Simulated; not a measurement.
# MgGe7O16, PBE: a self-consistent calculation at fixed positions

Program: an electronic-structure code (development build), plane waves with its own PAW datasets. The cell is a crystal's, with a point defect. It was generated, and needn't be a real material.

## Input

Lengths are in Å, energies in eV and positions fractional. Keys for the starting density, mixing and convergence are left out.

```yaml
crystal:
  lattice:
    - [4.38492739, 4.38492739, 0.0]
    - [-4.38492739, 4.38492739, 0.0]
    - [0.0, 0.0, 5.78810416]
  atoms:
    - { symbol: Mg, position: [0.0, 0.0, 0.0] }
    - { symbol: Ge, position: [0.0, 0.0, 0.5] }
    - { symbol: Ge, position: [0.5, 0.5, 0.0] }
    - { symbol: Ge, position: [0.5, 0.5, 0.5] }
    - { symbol: Ge, position: [0.5, 0.0, 0.25] }
    - { symbol: Ge, position: [0.5, 0.0, 0.75] }
    - { symbol: Ge, position: [0.0, 0.5, 0.25] }
    - { symbol: Ge, position: [0.0, 0.5, 0.75] }
    - { symbol: O, position: [0.304, 0.0, 0.0], spin: 0.3333 }
    - { symbol: O, position: [0.304, 0.0, 0.5] }
    - { symbol: O, position: [0.804, 0.5, 0.0] }
    - { symbol: O, position: [0.804, 0.5, 0.5] }
    - { symbol: O, position: [0.696, 0.0, 0.0], spin: 0.3333 }
    - { symbol: O, position: [0.696, 0.0, 0.5] }
    - { symbol: O, position: [0.196, 0.5, 0.0] }
    - { symbol: O, position: [0.196, 0.5, 0.5] }
    - { symbol: O, position: [0.5, 0.696, 0.25] }
    - { symbol: O, position: [0.5, 0.696, 0.75] }
    - { symbol: O, position: [0.0, 0.196, 0.25], spin: 0.3333 }
    - { symbol: O, position: [0.0, 0.196, 0.75], spin: 0.3333 }
    - { symbol: O, position: [0.5, 0.304, 0.25] }
    - { symbol: O, position: [0.5, 0.304, 0.75] }
    - { symbol: O, position: [0.0, 0.804, 0.25], spin: 0.3333 }
    - { symbol: O, position: [0.0, 0.804, 0.75], spin: 0.3333 }
kpoints:
  mp_grid: { grid: [3, 3, 3], shift: [0.0, 0.0, 0.0] }
magnetization:
  spin_polarized: true
scf:
  occupations: { method: fermi_dirac, width: 0.0956 }
hamiltonian:
  pseudopotentials: { kind: paw }
  xc: pbe
basis:
  ecutwfc: 420
```

## Result

- Free energy: -41063.5905 eV per cell, -1710.9829 eV per atom (its zero depends on the PAW datasets)
- Energy extrapolated to zero smearing: -41063.4716 eV per cell
- Valence electrons: 204
- k-points at the start of the run: 8
- Spin: collinear

Electrons near each atom are the smooth valence density's integral over a sphere (radii in Å: Mg 1.40, Ge 1.40, O 0.95). The spheres may overlap, only waves up to 11 Å⁻¹ are summed, and the values aren't ionic charges. The spin moments are the program's own, from other spheres that don't overlap.

| Atom | Electrons | Spin moment, μB |
|---|---|---|
| Mg 1 | 11.20 | 0.00 |
| Ge 2 | 14.48 | 0.00 |
| Ge 3 | 14.46 | 0.00 |
| Ge 4 | 14.49 | 0.00 |
| Ge 5 | 14.49 | 0.00 |
| Ge 6 | 14.49 | 0.00 |
| Ge 7 | 14.48 | 0.00 |
| Ge 8 | 14.48 | 0.00 |
| O 9 | 5.76 | 0.07 |
| O 10 | 5.82 | 0.01 |
| O 11 | 5.81 | 0.01 |
| O 12 | 5.82 | 0.01 |
| O 13 | 5.76 | 0.07 |
| O 14 | 5.82 | 0.01 |
| O 15 | 5.81 | 0.01 |
| O 16 | 5.82 | 0.01 |
| O 17 | 5.82 | 0.01 |
| O 18 | 5.82 | 0.01 |
| O 19 | 5.76 | 0.06 |
| O 20 | 5.76 | 0.06 |
| O 21 | 5.82 | 0.01 |
| O 22 | 5.82 | 0.01 |
| O 23 | 5.76 | 0.06 |
| O 24 | 5.76 | 0.06 |

Long-wave Fourier components of the smooth valence density, as its integral over the cell times exp(-iG·r), in electrons:

| h k l | d, Å | Re | Im |
|---|---|---|---|
| 0 1 0 | 6.201 | -3.31 | 0.00 |
| 1 0 0 | 6.201 | -3.26 | 0.00 |
| 0 0 1 | 5.788 | -3.27 | 0.00 |
| 1 1 0 | 4.385 | -2.95 | 0.00 |
| 1 -1 0 | 4.385 | -2.95 | 0.00 |
| 0 1 1 | 4.231 | -2.82 | 0.00 |
| 0 1 -1 | 4.231 | -2.82 | 0.00 |
| 1 0 1 | 4.231 | -2.93 | 0.00 |
| 1 0 -1 | 4.231 | -2.93 | 0.00 |
| 1 1 1 | 3.495 | -2.59 | 0.00 |
| 1 1 -1 | 3.495 | -2.59 | 0.00 |
| 1 -1 1 | 3.495 | -2.59 | 0.00 |
| 1 -1 -1 | 3.495 | -2.59 | 0.00 |
| 0 2 0 | 3.101 | 82.4 | 0.00 |

This state isn't known to be the ground state.
